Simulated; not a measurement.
# TaF6Rb2, PBE with spin-orbit coupling: a self-consistent calculation at fixed positions

Program: an electronic-structure code (development build), plane waves with its own PAW datasets. The cell is a known structure type with other elements put in, then strained and with its atoms displaced. It was generated, and needn't be a real material.

## Input

Lengths are in Å, energies in eV and positions fractional. Keys for the starting density, mixing and convergence are left out.

```yaml
crystal:
  lattice:
    - [2.953076, 5.364749, 0.101604]
    - [-3.074997, 5.43514, 0.093625]
    - [0.00631, 0.08913, 4.882103]
  atoms:
    - { symbol: Ta, position: [0.977836, 0.016525, 0.99356] }
    - { symbol: F, position: [0.143838, 0.6909, 0.209381] }
    - { symbol: F, position: [0.182406, 0.140812, 0.207191] }
    - { symbol: F, position: [0.66933, 0.131349, 0.234228] }
    - { symbol: F, position: [0.813584, 0.344491, 0.810669] }
    - { symbol: F, position: [0.300437, 0.878503, 0.809773] }
    - { symbol: F, position: [0.863818, 0.811316, 0.800804] }
    - { symbol: Rb, position: [0.325113, 0.323502, 0.67158] }
    - { symbol: Rb, position: [0.635408, 0.684538, 0.362369] }
kpoints:
  mp_grid: { grid: [4, 4, 4], shift: [0.5, 0.5, 0.0] }
magnetization:
  noncollinear: true
  spin_orbit: true
scf:
  occupations: { method: fermi_dirac }
hamiltonian:
  pseudopotentials: { kind: paw_fr }
  xc: pbe
basis:
  ecutwfc: 420
```

## Result

- Free energy: -21350.4316 eV per cell, -2372.2702 eV per atom (its zero depends on the PAW datasets)
- Energy extrapolated to zero smearing: -21350.3449 eV per cell
- Valence electrons: 73
- k-points at the start of the run: 32
- Spin: spinor wavefunctions, with every site's spin moment under 0.01 μB

Electrons near each atom are the smooth valence density's integral over a sphere (radii in Å: Ta 1.40, F 0.96, Rb 1.40). The spheres may overlap, only waves up to 11 Å⁻¹ are summed, and the values aren't ionic charges.

| Atom | Electrons |
|---|---|
| Ta 1 | 11.75 |
| F 2 | 6.72 |
| F 3 | 6.70 |
| F 4 | 6.73 |
| F 5 | 6.74 |
| F 6 | 6.77 |
| F 7 | 6.72 |
| Rb 8 | 7.46 |
| Rb 9 | 7.46 |

Long-wave Fourier components of the smooth valence density, as its integral over the cell times exp(-iG·r), in electrons:

| h k l | d, Å | Re | Im |
|---|---|---|---|
| 1 1 0 | 5.396 | 8.90 | 0.15 |
| 0 1 0 | 5.314 | 13.9 | 0.55 |
| 1 0 0 | 5.211 | 10.7 | -0.25 |
| 0 0 1 | 4.880 | 13.0 | 0.28 |
| 1 1 1 | 3.687 | 15.0 | -0.49 |
| 0 1 1 | 3.622 | 11.6 | -3.21 |
| 1 0 1 | 3.599 | 11.6 | 1.86 |
| 0 1 -1 | 3.568 | 12.1 | 2.16 |
| 1 1 -1 | 3.556 | 8.94 | -0.31 |
| 1 0 -1 | 3.526 | 15.3 | -1.92 |
| 1 2 0 | 3.121 | 3.59 | -0.22 |
| 2 1 0 | 3.058 | 3.92 | 4.57 |
| 1 -1 0 | 3.013 | 4.23 | -4.39 |
| 2 2 0 | 2.698 | -15.8 | -1.47 |

A later search on this cell and these settings reached a state 17 meV per atom lower, so the state above isn't the ground state.
